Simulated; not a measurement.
# Cs2Cl4Pd, PBE: a self-consistent calculation at fixed positions

Program: an electronic-structure code (development build), plane waves with its own PAW datasets. The cell is a crystal's, with a point defect. It was generated, and needn't be a real material.

## Input

Lengths are in Å, energies in eV and positions fractional. Keys for the starting density, mixing and convergence are left out.

```yaml
crystal:
  lattice:
    - [7.299435, -0.006012, -0.253309]
    - [-0.006012, 7.346342, -0.040276]
    - [-0.159832, -0.025413, 4.609725]
  atoms:
    - { symbol: Cs, position: [0.012318, 0.513955, 0.528049] }
    - { symbol: Cs, position: [0.498566, 0.992583, 0.487608] }
    - { symbol: Cl, position: [0.976885, 0.012676, 0.984426] }
    - { symbol: Cl, position: [0.207187, 0.208403, 0.985518] }
    - { symbol: Cl, position: [0.782155, 0.193114, 0.958101] }
    - { symbol: Cl, position: [0.770266, 0.77663, 0.971894] }
    - { symbol: Pd, position: [0.18981, 0.765938, 0.985364] }
kpoints:
  mp_grid: { grid: [3, 3, 4], shift: [0.0, 0.5, 0.0] }
magnetization:
  spin_polarized: false
scf:
  occupations: { method: fermi_dirac }
  lower_state_search: "off"
hamiltonian:
  pseudopotentials: { kind: paw }
  xc: pbe
basis:
  ecutwfc: 420
```

## Result

- Free energy: -22633.4250 eV per cell, -3233.3464 eV per atom (its zero depends on the PAW datasets)
- Energy extrapolated to zero smearing: -22633.3372 eV per cell
- Valence electrons: 64
- k-points at the start of the run: 19
- Spin: not polarised

Electrons near each atom are the smooth valence density's integral over a sphere (radii in Å: Cs 1.40, Cl 1.28, Pd 1.40). The spheres may overlap, only waves up to 11 Å⁻¹ are summed, and the values aren't ionic charges.

| Atom | Electrons |
|---|---|
| Cs 1 | 6.71 |
| Cs 2 | 6.70 |
| Cl 3 | 6.60 |
| Cl 4 | 6.24 |
| Cl 5 | 6.48 |
| Cl 6 | 6.22 |
| Pd 7 | 17.19 |

Long-wave Fourier components of the smooth valence density, as its integral over the cell times exp(-iG·r), in electrons:

| h k l | d, Å | Re | Im |
|---|---|---|---|
| 0 1 0 | 7.346 | 12.7 | 11.4 |
| 1 0 0 | 7.286 | 15.9 | -8.95 |
| 1 -1 0 | 5.179 | -13.9 | -2.65 |
| 1 1 0 | 5.167 | 3.70 | 4.88 |
| 0 0 1 | 4.601 | 24.7 | 5.16 |
| 1 0 -1 | 4.018 | 13.0 | -9.89 |
| 0 1 -1 | 3.919 | 9.83 | 8.52 |
| 0 1 1 | 3.880 | 8.66 | 8.67 |
| 1 0 1 | 3.774 | 11.5 | -4.78 |
| 0 2 0 | 3.673 | -12.1 | -1.87 |
| 2 0 0 | 3.643 | -9.53 | -8.11 |
| 1 1 -1 | 3.538 | 21.4 | 1.91 |
| 1 -1 -1 | 3.513 | 5.27 | -2.04 |
| 1 -1 1 | 3.371 | 4.43 | -3.73 |

This state isn't known to be the ground state.
